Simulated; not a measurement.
# CaCuO2, r2SCAN0: a self-consistent calculation at fixed positions

Program: an electronic-structure code (development build), plane waves with its own PAW datasets. The cell is strained, with displaced atoms. It was generated, and needn't be a real material.

## Input

Lengths are in Å, energies in eV and positions fractional. Keys for the starting density, mixing and convergence are left out.

```yaml
crystal:
  lattice:
    - [3.873142, 0.003484, -0.008401]
    - [0.003484, 3.914799, -0.011486]
    - [-0.006922, -0.009464, 3.208207]
  atoms:
    - { symbol: Ca, position: [0.497658, 0.394331, 0.559683] }
    - { symbol: Cu, position: [0.003975, 0.964997, 0.946542], spin: 1.0 }
    - { symbol: O, position: [0.050148, 0.492985, 0.890623] }
    - { symbol: O, position: [0.54537, 0.015223, 0.091479] }
kpoints:
  mp_grid: { grid: [3, 3, 3], shift: [0, 0, 0] }
magnetization:
  spin_polarized: true
scf:
  occupations: { method: fermi_dirac }
hamiltonian:
  pseudopotentials: { kind: paw }
  xc: r2scan0
basis:
  ecutwfc: 500
```

## Result

The hybrid ran on the mesh above. Its free energy and density were then corrected to a 5×5×6 mesh, by adding the change that an r2SCAN run showed between the two meshes.

- Free energy: -9588.0130 eV per cell, -2397.0033 eV per atom (its zero depends on the PAW datasets)
- Valence electrons: 41
- k-points at the start of the run: 14
- Spin: collinear
- Total spin moment of the cell: about -0.1 μB

Electrons near each atom are the smooth valence density's integral over a sphere (radii in Å: Ca 1.40, Cu 1.40, O 0.95). The spheres may overlap, only waves up to 11 Å⁻¹ are summed, and the values aren't ionic charges. The spin moments are the program's own, from other spheres that don't overlap.

| Atom | Electrons | Spin moment, μB |
|---|---|---|
| Ca 1 | 8.84 | 0.00 |
| Cu 2 | 19.09 | -0.11 |
| O 3 | 5.74 | 0.00 |
| O 4 | 5.74 | 0.01 |

Long-wave Fourier components of the smooth valence density, as its integral over the cell times exp(-iG·r), in electrons:

| h k l | d, Å | Re | Im |
|---|---|---|---|
| 0 1 0 | 3.915 | 10.1 | -1.47 |
| 1 0 0 | 3.873 | 9.03 | -0.63 |
| 0 0 1 | 3.208 | 16.2 | 7.54 |
| 1 1 0 | 2.756 | 9.62 | 8.80 |
| 1 -1 0 | 2.751 | 9.42 | -4.23 |
| 0 1 -1 | 2.489 | 15.9 | 6.73 |
| 1 0 -1 | 2.476 | 15.0 | -7.30 |
| 0 1 1 | 2.474 | 15.9 | 3.23 |
| 1 0 1 | 2.465 | 18.0 | 6.72 |
| 1 1 -1 | 2.098 | 4.81 | -3.00 |
| 1 -1 1 | 2.089 | 4.41 | 5.55 |
| 1 -1 -1 | 2.087 | 1.67 | -3.90 |
| 1 1 1 | 2.083 | 1.78 | 6.16 |
| 0 2 0 | 1.957 | 16.9 | 7.90 |

A later search on this cell and these settings reached a lower state, so the state above isn't the ground state.
